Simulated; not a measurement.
# Ba2Ti2O6, r2SCAN +U: a self-consistent calculation at fixed positions

Program: an electronic-structure code (development build), plane waves with its own PAW datasets. The cell matches entry 9014074 of the Crystallography Open Database, at 0.961 times its volume per atom.

## Input

Lengths are in Å, energies in eV and positions fractional. Keys for the starting density, mixing and convergence are left out.

```yaml
crystal:
  lattice:
    - [3.95203829, 0.0, 0.0]
    - [0.00999779, 3.95202842, 0.0]
    - [0.01999558, 0.0199561, 7.90401736]
  atoms:
    - { symbol: Ba, position: [0.0, 0.0, 0.0] }
    - { symbol: Ba, position: [0.0, 0.0, 0.5] }
    - { symbol: Ti, position: [0.487, 0.487, 0.2435] }
    - { symbol: Ti, position: [0.487, 0.487, 0.7435] }
    - { symbol: O, position: [0.5092, 0.5092, 0.00945] }
    - { symbol: O, position: [0.5092, 0.5092, 0.50945] }
    - { symbol: O, position: [0.0189, 0.5092, 0.2546] }
    - { symbol: O, position: [0.0189, 0.5092, 0.7546] }
    - { symbol: O, position: [0.5092, 0.0189, 0.2546] }
    - { symbol: O, position: [0.5092, 0.0189, 0.7546] }
kpoints:
  mp_grid: { grid: [5, 5, 3], shift: [0.5, 0.5, 0.0] }
magnetization:
  spin_polarized: false
scf:
  occupations: { method: fermi_dirac }
hamiltonian:
  pseudopotentials: { kind: paw }
  xc: r2scan
  hubbard:
    projectors: all-electron-ortho-atomic
    sites:
      - { species: Ti, l: d, u_eff: 1.01 }
      - { species: O, l: p, u_eff: 3.91 }
basis:
  ecutwfc: 500
```

## Result

- Free energy: -20357.3789 eV per cell, -2035.7379 eV per atom (its zero depends on the PAW datasets)
- Energy extrapolated to zero smearing: -20357.3789 eV per cell
- Valence electrons: 80
- k-points at the start of the run: 24
- Spin: not polarised

Electrons near each atom are the smooth valence density's integral over a sphere (radii in Å: Ba 1.40, Ti 1.40, O 0.95). The spheres may overlap, only waves up to 11 Å⁻¹ are summed, and the values aren't ionic charges.

| Atom | Electrons |
|---|---|
| Ba 1 | 7.45 |
| Ba 2 | 7.45 |
| Ti 3 | 11.98 |
| Ti 4 | 11.98 |
| O 5 | 5.84 |
| O 6 | 5.84 |
| O 7 | 5.84 |
| O 8 | 5.84 |
| O 9 | 5.84 |
| O 10 | 5.84 |

Eigenvalues of the Hubbard occupation matrices (for one spin):

- Ti 3 3d: 0.17 0.17 0.17 0.28 0.28
- Ti 4 3d: 0.17 0.17 0.17 0.28 0.28
- O 5 2p: 0.82 0.89 0.89
- O 6 2p: 0.82 0.89 0.89
- O 7 2p: 0.82 0.89 0.89
- O 8 2p: 0.82 0.89 0.89
- O 9 2p: 0.82 0.89 0.89
- O 10 2p: 0.82 0.89 0.89

Long-wave Fourier components of the smooth valence density, as its integral over the cell times exp(-iG·r), in electrons:

| h k l | d, Å | Re | Im |
|---|---|---|---|
| 0 1 0 | 3.952 | -16.9 | -1.45 |
| 1 0 0 | 3.952 | -16.9 | -1.45 |
| 0 0 2 | 3.952 | -16.9 | -1.45 |
| 1 1 0 | 2.798 | 10.6 | 4.33 |
| 0 1 2 | 2.798 | 10.6 | 4.33 |
| 1 0 2 | 2.798 | 10.6 | 4.33 |
| 1 -1 0 | 2.791 | 10.5 | 0.00 |
| 0 1 -2 | 2.791 | 10.5 | 0.00 |
| 1 0 -2 | 2.791 | 10.5 | 0.00 |
| 1 1 2 | 2.288 | 14.0 | -7.91 |
| 1 -1 2 | 2.280 | 14.2 | -2.65 |
| 1 -1 -2 | 2.280 | 14.2 | 2.65 |
| 1 1 -2 | 2.280 | 14.2 | -2.65 |
| 0 2 0 | 1.976 | 28.9 | -1.38 |

This state isn't known to be the ground state.
